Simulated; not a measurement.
# V2O2I2, r2SCAN +U: a self-consistent calculation at fixed positions

Program: an electronic-structure code (development build), plane waves with its own PAW datasets. The cell is a known structure type with other elements put in, then strained and with its atoms displaced. It was generated, and needn't be a real material.

## Input

Lengths are in Å, energies in eV and positions fractional. Keys for the starting density, mixing and convergence are left out.

```yaml
crystal:
  lattice:
    - [4.109533, 0.003639, -0.000913]
    - [0.003258, 3.674803, 0.001689]
    - [-0.002037, 0.004211, 9.155232]
  atoms:
    - { symbol: V, position: [0.252764, 0.301518, 0.09541] }
    - { symbol: V, position: [0.766815, 0.69884, 0.887676] }
    - { symbol: O, position: [0.262703, 0.768729, 0.939097] }
    - { symbol: O, position: [0.757196, 0.243737, 0.032938] }
    - { symbol: I, position: [0.255482, 0.754982, 0.309879] }
    - { symbol: I, position: [0.764605, 0.207044, 0.682022] }
kpoints:
  mp_grid: { grid: [5, 5, 2], shift: [0.0, 0.0, 0.5] }
magnetization:
  spin_polarized: true
scf:
  occupations: { method: fermi_dirac }
hamiltonian:
  pseudopotentials: { kind: paw }
  xc: r2scan
  hubbard:
    projectors: all-electron-ortho-atomic
    sites: [{ species: V, l: d, u_eff: 1.56 }]
basis:
  ecutwfc: 500
```

## Result

- Free energy: -22029.4228 eV per cell, -3671.5705 eV per atom (its zero depends on the PAW datasets)
- Energy extrapolated to zero smearing: -22029.4217 eV per cell
- Valence electrons: 72
- k-points at the start of the run: 25
- Spin: collinear
- Total spin moment of the cell: about 0.0 μB

Electrons near each atom are the smooth valence density's integral over a sphere (radii in Å: V 1.40, O 0.95, I 1.40). The spheres may overlap, only waves up to 11 Å⁻¹ are summed, and the values aren't ionic charges. The spin moments are the program's own, from other spheres that don't overlap.

| Atom | Electrons | Spin moment, μB |
|---|---|---|
| V 1 | 11.84 | -1.67 |
| V 2 | 11.97 | 1.65 |
| O 3 | 5.64 | -0.03 |
| O 4 | 5.65 | 0.03 |
| I 5 | 15.18 | 0.04 |
| I 6 | 15.21 | -0.03 |

Long-wave Fourier components of the smooth valence density, as its integral over the cell times exp(-iG·r), in electrons:

| h k l | d, Å | Re | Im |
|---|---|---|---|
| 0 0 1 | 9.155 | 18.0 | 1.72 |
| 0 0 2 | 4.578 | -4.36 | 1.19 |
| 1 0 0 | 4.109 | 1.41 | -0.07 |
| 1 0 -1 | 3.750 | 30.5 | -2.83 |
| 1 0 1 | 3.748 | -30.1 | 1.00 |
| 0 1 0 | 3.675 | -1.59 | 0.39 |
| 0 1 1 | 3.411 | 2.19 | 1.92 |
| 0 1 -1 | 3.409 | -12.4 | -2.77 |
| 1 0 -2 | 3.059 | -4.03 | 0.23 |
| 1 0 2 | 3.057 | 3.33 | -0.32 |
| 0 0 3 | 3.052 | 18.4 | 1.97 |
| 0 1 2 | 2.867 | -35.6 | -4.94 |
| 0 1 -2 | 2.864 | 30.1 | -1.73 |
| 1 1 0 | 2.742 | 12.1 | 1.12 |

This state isn't known to be the ground state.
